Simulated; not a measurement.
# Ni3Mo3F3, RPBE with spin-orbit coupling: a self-consistent calculation at fixed positions

Program: an electronic-structure code (development build), plane waves with its own PAW datasets. The cell is a known structure type with other elements put in, at an estimated volume. It was generated, and needn't be a real material.

## Input

Lengths are in Å, energies in eV and positions fractional. Keys for the starting density, mixing and convergence are left out.

```yaml
crystal:
  lattice:
    - [2.769647, 4.797165, 0.0]
    - [-2.769647, 4.797165, 0.0]
    - [0.0, 0.0, 3.500691]
  atoms:
    - { symbol: Ni, position: [0.25034, 0.74966, 0.0] }
    - { symbol: Ni, position: [0.74966, 0.0, 0.0] }
    - { symbol: Ni, position: [0.0, 0.25034, 0.0] }
    - { symbol: Mo, position: [0.58647, 0.41353, 0.5] }
    - { symbol: Mo, position: [0.41353, 0.0, 0.5] }
    - { symbol: Mo, position: [0.0, 0.58647, 0.5] }
    - { symbol: F, position: [0.33333, 0.33334, 0.0] }
    - { symbol: F, position: [0.66667, 0.66666, 0.0] }
    - { symbol: F, position: [0.0, 0.0, 0.5] }
kpoints:
  mp_grid: { grid: [4, 4, 5], shift: [0.0, 0.0, 0.0] }
magnetization:
  noncollinear: true
  spin_orbit: true
scf:
  occupations: { method: gaussian, width: 0.0197 }
hamiltonian:
  pseudopotentials: { kind: paw_fr }
  xc: rpbe
basis:
  ecutwfc: 420
```

## Result

- Free energy: -34844.8895 eV per cell, -3871.6544 eV per atom (its zero depends on the PAW datasets)
- Energy extrapolated to zero smearing: -34844.8884 eV per cell
- Valence electrons: 117
- k-points at the start of the run: 12
- Spin: spinor wavefunctions, with every site's spin moment under 0.01 μB

Electrons near each atom are the smooth valence density's integral over a sphere (radii in Å: Ni 1.38, Mo 1.40, F 0.96). The spheres may overlap, only waves up to 11 Å⁻¹ are summed, and the values aren't ionic charges.

| Atom | Electrons |
|---|---|
| Ni 1 | 18.19 |
| Ni 2 | 18.19 |
| Ni 3 | 18.19 |
| Mo 4 | 12.81 |
| Mo 5 | 12.81 |
| Mo 6 | 12.81 |
| F 7 | 6.77 |
| F 8 | 6.77 |
| F 9 | 6.79 |

Long-wave Fourier components of the smooth valence density, as its integral over the cell times exp(-iG·r), in electrons:

| h k l | d, Å | Re | Im |
|---|---|---|---|
| 1 1 0 | 4.797 | 8.19 | 0.00 |
| 0 1 0 | 4.797 | 8.19 | 0.00 |
| 1 0 0 | 4.797 | 8.19 | 0.00 |
| 0 0 1 | 3.501 | 22.5 | 0.00 |
| 0 1 1 | 2.828 | 8.10 | 0.00 |
| 0 1 -1 | 2.828 | 8.10 | 0.00 |
| 1 0 1 | 2.828 | 8.10 | 0.00 |
| 1 0 -1 | 2.828 | 8.10 | 0.00 |
| 1 1 1 | 2.828 | 8.10 | 0.00 |
| 1 1 -1 | 2.828 | 8.10 | 0.00 |
| 1 2 0 | 2.770 | -6.74 | 12.8 |
| 1 -1 0 | 2.770 | -6.74 | 12.8 |
| 2 1 0 | 2.770 | -6.74 | -12.8 |
| 2 2 0 | 2.399 | -0.79 | 0.00 |

This state isn't known to be the ground state.
